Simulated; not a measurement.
# I6Y2, r2SCAN: a self-consistent calculation at fixed positions

Program: an electronic-structure code (development build), plane waves with its own PAW datasets. The cell matches entry 2206574 of the Crystallography Open Database, at 0.979 times its volume per atom.

## Input

Lengths are in Å, energies in eV and positions fractional. Keys for the starting density, mixing and convergence are left out.

```yaml
crystal:
  lattice:
    - [7.432327, 0.0, 0.0]
    - [-3.716164, 6.436591, 0.0]
    - [-3.716164, 2.14553, 6.909729]
  atoms:
    - { symbol: I, position: [0.07123, 0.58246, 0.24936] }
    - { symbol: I, position: [0.41754, 0.23941, 0.24936] }
    - { symbol: I, position: [0.76059, 0.92877, 0.24936] }
    - { symbol: I, position: [0.92877, 0.41754, 0.75064] }
    - { symbol: I, position: [0.58246, 0.76059, 0.75064] }
    - { symbol: I, position: [0.23941, 0.07123, 0.75064] }
    - { symbol: "Y", position: [0.16627, 0.83373, 0.49881] }
    - { symbol: "Y", position: [0.83373, 0.16627, 0.50119] }
kpoints:
  mp_grid: { grid: [3, 3, 3], shift: [0.0, 0.0, 0.5] }
magnetization:
  spin_polarized: false
scf:
  occupations: { method: fermi_dirac }
  lower_state_search: "off"
hamiltonian:
  pseudopotentials: { kind: paw }
  xc: r2scan
basis:
  ecutwfc: 500
```

## Result

- Free energy: -52900.7084 eV per cell, -6612.5886 eV per atom (its zero depends on the PAW datasets)
- Energy extrapolated to zero smearing: -52900.7084 eV per cell
- Valence electrons: 124
- k-points at the start of the run: 6
- Spin: not polarised

Electrons near each atom are the smooth valence density's integral over a sphere (radii in Å: I 1.40, Y 1.40). The spheres may overlap, only waves up to 11 Å⁻¹ are summed, and the values aren't ionic charges.

| Atom | Electrons |
|---|---|
| I 1 | 15.16 |
| I 2 | 15.16 |
| I 3 | 15.16 |
| I 4 | 15.16 |
| I 5 | 15.16 |
| I 6 | 15.16 |
| Y 7 | 8.76 |
| Y 8 | 8.76 |

Long-wave Fourier components of the smooth valence density, as its integral over the cell times exp(-iG·r), in electrons:

| h k l | d, Å | Re | Im |
|---|---|---|---|
| 0 0 1 | 6.910 | -17.8 | 0.00 |
| 0 1 0 | 6.147 | 11.6 | 0.00 |
| 1 0 0 | 6.147 | 11.6 | 0.00 |
| 1 -1 -1 | 6.147 | 11.6 | 0.00 |
| 0 1 1 | 5.468 | -10.1 | 0.00 |
| 1 -1 0 | 5.468 | -10.1 | 0.00 |
| 1 0 -1 | 5.468 | -10.1 | 0.00 |
| 0 1 -1 | 4.037 | -5.10 | 0.00 |
| 1 0 1 | 4.037 | -5.10 | 0.00 |
| 1 -1 -2 | 4.037 | -5.10 | 0.00 |
| 1 1 0 | 3.716 | -22.8 | 0.00 |
| 1 -2 -1 | 3.716 | -22.8 | 0.00 |
| 2 -1 -1 | 3.716 | -22.8 | 0.00 |
| 0 1 2 | 3.485 | 3.56 | 0.00 |

This state isn't known to be the ground state.
